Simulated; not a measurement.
# Cr2P2, a composed functional: a self-consistent calculation at fixed positions

Program: an electronic-structure code (development build), plane waves with its own PAW datasets. The cell is a known structure type with other elements put in, at an estimated volume. It was generated, and needn't be a real material.

## Input

Lengths are in Å, energies in eV and positions fractional. Keys for the starting density, mixing and convergence are left out.

```yaml
crystal:
  lattice:
    - [0.0, 3.14537, 0.0]
    - [3.14537, 0.0, 0.0]
    - [1.572685, 1.572685, -5.382604]
  atoms:
    - { symbol: Cr, position: [0.0, 0.0, 0.0] }
    - { symbol: Cr, position: [0.75, 0.25, 0.5] }
    - { symbol: P, position: [0.5, 0.5, 0.0] }
    - { symbol: P, position: [0.25, 0.75, 0.5] }
kpoints:
  mp_grid: { grid: [4, 4, 2], shift: [0, 0, 0] }
magnetization:
  spin_polarized: false
scf:
  occupations: { method: gaussian, width: 0.0488 }
hamiltonian:
  pseudopotentials: { kind: paw }
  xc:
    exchange: pbe
    correlation: pbe
    exx: [{ coeff: 0.194, omega: 0.405 }, { coeff: 0.102 }]
basis:
  ecutwfc: 420
```

## Result

The hybrid ran on the mesh above. Its free energy and density were then corrected to a 6×6×4 mesh, by adding the change that a PBE run showed between the two meshes.

- Free energy: -8263.4529 eV per cell, -2065.8632 eV per atom (its zero depends on the PAW datasets)
- Valence electrons: 38
- k-points at the start of the run: 14
- Spin: not polarised

Electrons near each atom are the smooth valence density's integral over a sphere (radii in Å: Cr 1.40, P 1.39). The spheres may overlap, only waves up to 11 Å⁻¹ are summed, and the values aren't ionic charges.

| Atom | Electrons |
|---|---|
| Cr 1 | 13.97 |
| Cr 2 | 13.97 |
| P 3 | 5.07 |
| P 4 | 5.07 |

Long-wave Fourier components of the smooth valence density, as the integral over the cell of the density times exp(-iG·r), in electrons:

| h k l | d, Å | Re | Im |
|---|---|---|---|
| 0 1 0 | 3.019 | 7.69 | -7.69 |
| 0 1 1 | 3.019 | 7.68 | 7.68 |
| 1 0 0 | 3.019 | 7.69 | 7.69 |
| 1 0 1 | 3.019 | 7.68 | -7.68 |
| 0 0 2 | 2.691 | 20.1 | 0.00 |
| 0 1 2 | 2.365 | 6.91 | -6.91 |
| 0 1 -1 | 2.365 | 6.91 | 6.91 |
| 1 0 2 | 2.365 | 6.91 | 6.91 |
| 1 0 -1 | 2.365 | 6.91 | -6.91 |
| 1 1 0 | 2.055 | 14.2 | 0.00 |
| 1 1 2 | 2.055 | 14.2 | 0.00 |
| 1 -1 1 | 2.055 | 14.2 | 0.00 |
| 1 -1 -1 | 2.055 | 14.2 | 0.00 |
| 0 1 3 | 1.777 | 5.60 | 5.60 |

This state isn't known to be the ground state. Spin polarisation was switched off, and a magnetic state may lie much lower.
